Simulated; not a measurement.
# Ta7LaAl2C6, r2SCAN: a self-consistent calculation at fixed positions

Program: an electronic-structure code (development build), plane waves with its own PAW datasets. The cell is a crystal's, with a point defect. It was generated, and needn't be a real material.

## Input

Lengths are in Å, energies in eV and positions fractional. Keys for the starting density, mixing and convergence are left out.

```yaml
crystal:
  lattice:
    - [1.557086, 2.6934, 0.007398]
    - [-1.569104, 2.700338, 0.007448]
    - [-0.000389, 0.066403, 24.220674]
  atoms:
    - { symbol: Ta, position: [0.330779, 0.314122, 0.054792] }
    - { symbol: Ta, position: [0.670214, 0.656438, 0.559677] }
    - { symbol: Ta, position: [0.323875, 0.33433, 0.447584] }
    - { symbol: Ta, position: [0.669784, 0.65584, 0.947432] }
    - { symbol: La, position: [0.006031, 0.991796, 0.160139] }
    - { symbol: Ta, position: [0.016909, 0.005456, 0.657479] }
    - { symbol: Ta, position: [0.021682, 0.977615, 0.34275] }
    - { symbol: Ta, position: [0.984191, 0.045583, 0.843458] }
    - { symbol: Al, position: [0.343946, 0.320413, 0.252049] }
    - { symbol: Al, position: [0.663113, 0.653509, 0.749181] }
    - { symbol: C, position: [0.67809, 0.695014, 0.10676] }
    - { symbol: C, position: [0.345892, 0.351146, 0.608748] }
    - { symbol: C, position: [0.640208, 0.676877, 0.393883] }
    - { symbol: C, position: [0.322292, 0.335943, 0.888462] }
    - { symbol: C, position: [0.030574, 0.982111, 0.995704] }
    - { symbol: C, position: [0.020961, 0.011987, 0.499481] }
kpoints:
  mp_grid: { grid: [7, 7, 1], shift: [0.0, 0.0, 0.5] }
magnetization:
  spin_polarized: false
scf:
  occupations: { method: fermi_dirac }
  lower_state_search: "off"
hamiltonian:
  pseudopotentials: { kind: paw }
  xc: r2scan
basis:
  ecutwfc: 500
```

## Result

- Free energy: -78470.9397 eV per cell, -4904.4337 eV per atom (its zero depends on the PAW datasets)
- Energy extrapolated to zero smearing: -78470.8436 eV per cell
- Valence electrons: 132
- k-points at the start of the run: 25
- Spin: not polarised

Electrons near each atom are the smooth valence density's integral over a sphere (radii in Å: Ta 1.40, La 1.40, Al 1.40, C 1.06). The spheres may overlap, only waves up to 11 Å⁻¹ are summed, and the values aren't ionic charges.

| Atom | Electrons |
|---|---|
| Ta 1 | 11.65 |
| Ta 2 | 11.66 |
| Ta 3 | 11.65 |
| Ta 4 | 11.66 |
| La 5 | 9.13 |
| Ta 6 | 11.56 |
| Ta 7 | 11.46 |
| Ta 8 | 11.62 |
| Al 9 | 2.29 |
| Al 10 | 2.14 |
| C 11 | 4.32 |
| C 12 | 4.28 |
| C 13 | 4.15 |
| C 14 | 4.19 |
| C 15 | 4.15 |
| C 16 | 4.07 |

Long-wave Fourier components of the smooth valence density, as its integral over the cell times exp(-iG·r), in electrons:

| h k l | d, Å | Re | Im |
|---|---|---|---|
| 0 0 1 | 24.220 | -1.19 | 2.18 |
| 0 0 2 | 12.110 | 24.7 | 1.30 |
| 0 0 3 | 8.073 | 3.00 | 1.54 |
| 0 0 4 | 6.055 | -21.3 | -1.46 |
| 0 0 5 | 4.844 | 1.02 | -3.34 |
| 0 0 6 | 4.037 | 10.4 | 0.36 |
| 0 0 7 | 3.460 | -0.81 | 0.20 |
| 0 0 8 | 3.027 | -13.5 | 6.40 |
| 0 1 0 | 2.710 | 8.66 | -1.10 |
| 1 0 0 | 2.700 | 8.98 | -1.85 |
| 1 1 0 | 2.697 | 8.12 | -3.05 |
| 0 1 1 | 2.694 | -0.66 | -0.07 |
| 0 1 -1 | 2.692 | -0.48 | -1.80 |
| 0 0 9 | 2.691 | 1.86 | 1.51 |

This state isn't known to be the ground state.
